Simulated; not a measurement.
# Hg2Nd2Cs2Se6, PBE: a self-consistent calculation at fixed positions

Program: an electronic-structure code (development build), plane waves with its own PAW datasets. The cell is strained, with displaced atoms. It was generated, and needn't be a real material.

## Input

Lengths are in Å, energies in eV and positions fractional. Keys for the starting density, mixing and convergence are left out.

```yaml
crystal:
  lattice:
    - [4.371236, -0.016026, -0.009111]
    - [2.214881, -7.957486, -0.044437]
    - [0.023615, -0.056614, -11.219895]
  atoms:
    - { symbol: Hg, position: [0.464715, 0.088966, 0.750024] }
    - { symbol: Hg, position: [0.547246, 0.914314, 0.245155] }
    - { symbol: Nd, position: [0.987904, 0.002928, 0.005235] }
    - { symbol: Nd, position: [0.988893, 0.002597, 0.497833] }
    - { symbol: Cs, position: [0.756162, 0.516317, 0.75817] }
    - { symbol: Cs, position: [0.24688, 0.484444, 0.247117] }
    - { symbol: Se, position: [0.344607, 0.25662, 0.954785] }
    - { symbol: Se, position: [0.614289, 0.743244, 0.458047] }
    - { symbol: Se, position: [0.617156, 0.74869, 0.039864] }
    - { symbol: Se, position: [0.35626, 0.245122, 0.546759] }
    - { symbol: Se, position: [0.074909, 0.870121, 0.754537] }
    - { symbol: Se, position: [0.946092, 0.105018, 0.242425] }
kpoints:
  mp_grid: { grid: [4, 3, 2], shift: [0.0, 0.0, 0.0] }
magnetization:
  spin_polarized: false
scf:
  occupations: { method: fermi_dirac }
  lower_state_search: "off"
hamiltonian:
  pseudopotentials: { kind: paw }
  xc: pbe
basis:
  ecutwfc: 420
```

## Result

- Free energy: -86456.1919 eV per cell, -7204.6827 eV per atom (its zero depends on the PAW datasets)
- Energy extrapolated to zero smearing: -86455.5212 eV per cell
- Valence electrons: 182
- k-points at the start of the run: 14
- Spin: not polarised

Electrons near each atom are the smooth valence density's integral over a sphere (radii in Å: Hg 1.40, Nd 1.40, Cs 1.40, Se 1.40). The spheres may overlap, only waves up to 11 Å⁻¹ are summed, and the values aren't ionic charges.

| Atom | Electrons |
|---|---|
| Hg 1 | 18.59 |
| Hg 2 | 18.64 |
| Nd 3 | 11.49 |
| Nd 4 | 11.45 |
| Cs 5 | 6.69 |
| Cs 6 | 6.70 |
| Se 7 | 15.00 |
| Se 8 | 14.97 |
| Se 9 | 15.00 |
| Se 10 | 15.04 |
| Se 11 | 15.01 |
| Se 12 | 15.13 |

Long-wave Fourier components of the smooth valence density, as its integral over the cell times exp(-iG·r), in electrons:

| h k l | d, Å | Re | Im |
|---|---|---|---|
| 0 0 1 | 11.219 | 2.43 | 0.39 |
| 0 1 0 | 7.949 | 62.4 | 1.08 |
| 0 1 1 | 6.517 | 13.8 | -1.92 |
| 0 1 -1 | 6.456 | -13.1 | 2.23 |
| 0 0 2 | 5.610 | -4.86 | -1.48 |
| 0 1 2 | 4.605 | -19.3 | -3.58 |
| 0 1 -2 | 4.562 | -16.5 | 2.07 |
| 1 1 0 | 4.223 | -26.0 | -1.66 |
| 1 0 0 | 4.207 | -22.4 | -2.84 |
| 0 2 0 | 3.974 | -8.28 | -1.55 |
| 1 1 1 | 3.961 | -17.0 | -1.76 |
| 1 1 -1 | 3.943 | 16.8 | 1.96 |
| 1 0 1 | 3.941 | 19.9 | -0.67 |
| 1 0 -1 | 3.937 | -17.3 | 0.70 |

This state isn't known to be the ground state.
